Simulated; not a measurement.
# K, a composed functional: a self-consistent calculation at fixed positions

Program: an electronic-structure code (development build), plane waves with its own PAW datasets. The system is an isolated atom, molecule or cluster in a periodic box.

## Input

Lengths are in Å, energies in eV and positions fractional. Keys for the starting density, mixing and convergence are left out.

```yaml
crystal:
  lattice:
    - [11.185148, 0.0, 0.0]
    - [0.0, 8.409689, 0.0]
    - [0.0, 0.0, 9.947437]
  atoms:
    - { symbol: K, position: [0.715753, 0.624825, 0.738365] }
kpoints:
  mp_grid: { grid: [1, 1, 1], shift: [0.0, 0.0, 0.0] }
magnetization:
  spin_polarized: false
scf:
  occupations: { method: fermi_dirac }
  lower_state_search: "off"
hamiltonian:
  pseudopotentials: { kind: paw }
  xc: { exchange: { rpbe: 0.17, slater: 0.83 }, correlation: lyp }
basis:
  ecutwfc: 420
```

## Result

- Free energy: -1487.4763 eV per cell, -1487.4763 eV per atom (its zero depends on the PAW datasets)
- Energy extrapolated to zero smearing: -1487.4070 eV per cell
- Valence electrons: 9
- k-points at the start of the run: 1
- Spin: not polarised

Electrons near each atom are the smooth valence density's integral over a sphere (radii in Å: K 1.40). The spheres may overlap, only waves up to 11 Å⁻¹ are summed, and the values aren't ionic charges.

| Atom | Electrons |
|---|---|
| K 1 | 7.77 |

Long-wave Fourier components of the smooth valence density, as its integral over the cell times exp(-iG·r), in electrons:

| h k l | d, Å | Re | Im |
|---|---|---|---|
| 1 0 0 | 11.185 | -1.79 | 8.18 |
| 0 0 1 | 9.947 | -0.60 | 8.20 |
| 0 1 0 | 8.410 | -5.61 | 5.60 |
| 1 0 1 | 7.433 | -7.46 | -2.21 |
| 1 0 -1 | 7.433 | 7.70 | 1.10 |
| 1 1 0 | 6.722 | -4.07 | -6.36 |
| 1 -1 0 | 6.722 | 6.35 | -4.08 |
| 0 1 1 | 6.422 | -4.86 | -5.64 |
| 0 1 -1 | 6.422 | 5.63 | 4.87 |
| 2 0 0 | 5.593 | -6.52 | -2.99 |
| 1 1 1 | 5.569 | 6.27 | -3.39 |
| 1 1 -1 | 5.569 | -5.71 | 4.27 |
| 1 -1 1 | 5.569 | 3.41 | 6.26 |
| 1 -1 -1 | 5.569 | -4.28 | -5.70 |

This state isn't known to be the ground state.
